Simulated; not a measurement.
# TiNaS2, r2SCAN: a self-consistent calculation at fixed positions

Program: an electronic-structure code (development build), plane waves with its own PAW datasets. The cell matches entry 1538532 of the Crystallography Open Database, at 1.048 times its volume per atom.

## Input

Lengths are in Å, energies in eV and positions fractional. Keys for the starting density, mixing and convergence are left out.

```yaml
crystal:
  lattice:
    - [1.76212, 3.052078, 0.0]
    - [-1.76212, 3.052078, 0.0]
    - [-1.76212, 1.017356, 6.969236]
  atoms:
    - { symbol: Ti, position: [0.0, 0.0, 0.0] }
    - { symbol: Na, position: [0.5, 0.0, 0.5] }
    - { symbol: S, position: [0.274, 0.452, 0.822] }
    - { symbol: S, position: [0.726, 0.548, 0.178] }
kpoints:
  mp_grid: { grid: [6, 6, 3], shift: [0.0, 0.0, 0.0] }
magnetization:
  spin_polarized: false
scf:
  occupations: { method: gaussian, width: 0.0204 }
  lower_state_search: "off"
hamiltonian:
  pseudopotentials: { kind: paw }
  xc: r2scan
basis:
  ecutwfc: 500
```

## Result

- Free energy: -5810.3441 eV per cell, -1452.5860 eV per atom (its zero depends on the PAW datasets)
- Energy extrapolated to zero smearing: -5810.3439 eV per cell
- Valence electrons: 33
- k-points at the start of the run: 34
- Spin: not polarised

Electrons near each atom are the smooth valence density's integral over a sphere (radii in Å: Ti 1.40, Na 1.40, S 1.32). The spheres may overlap, only waves up to 11 Å⁻¹ are summed, and the values aren't ionic charges.

| Atom | Electrons |
|---|---|
| Ti 1 | 11.25 |
| Na 2 | 8.20 |
| S 3 | 5.57 |
| S 4 | 5.57 |

Long-wave Fourier components of the smooth valence density, as its integral over the cell times exp(-iG·r), in electrons:

| h k l | d, Å | Re | Im |
|---|---|---|---|
| 0 0 1 | 6.969 | 7.01 | 0.00 |
| 0 0 2 | 3.485 | 10.8 | 0.00 |
| 1 0 0 | 3.020 | -0.18 | 0.00 |
| 1 1 0 | 3.020 | -0.18 | 0.00 |
| 0 1 1 | 3.020 | -0.17 | 0.00 |
| 0 1 0 | 2.930 | 8.80 | 0.00 |
| 1 0 -1 | 2.930 | 8.80 | 0.00 |
| 1 1 1 | 2.930 | 8.80 | 0.00 |
| 1 0 1 | 2.636 | 16.2 | 0.00 |
| 1 1 -1 | 2.636 | 16.2 | 0.00 |
| 0 1 2 | 2.636 | 16.2 | 0.00 |
| 0 1 -1 | 2.465 | -2.37 | 0.00 |
| 1 0 -2 | 2.465 | -2.37 | 0.00 |
| 1 1 2 | 2.465 | -2.37 | 0.00 |

This state isn't known to be the ground state.
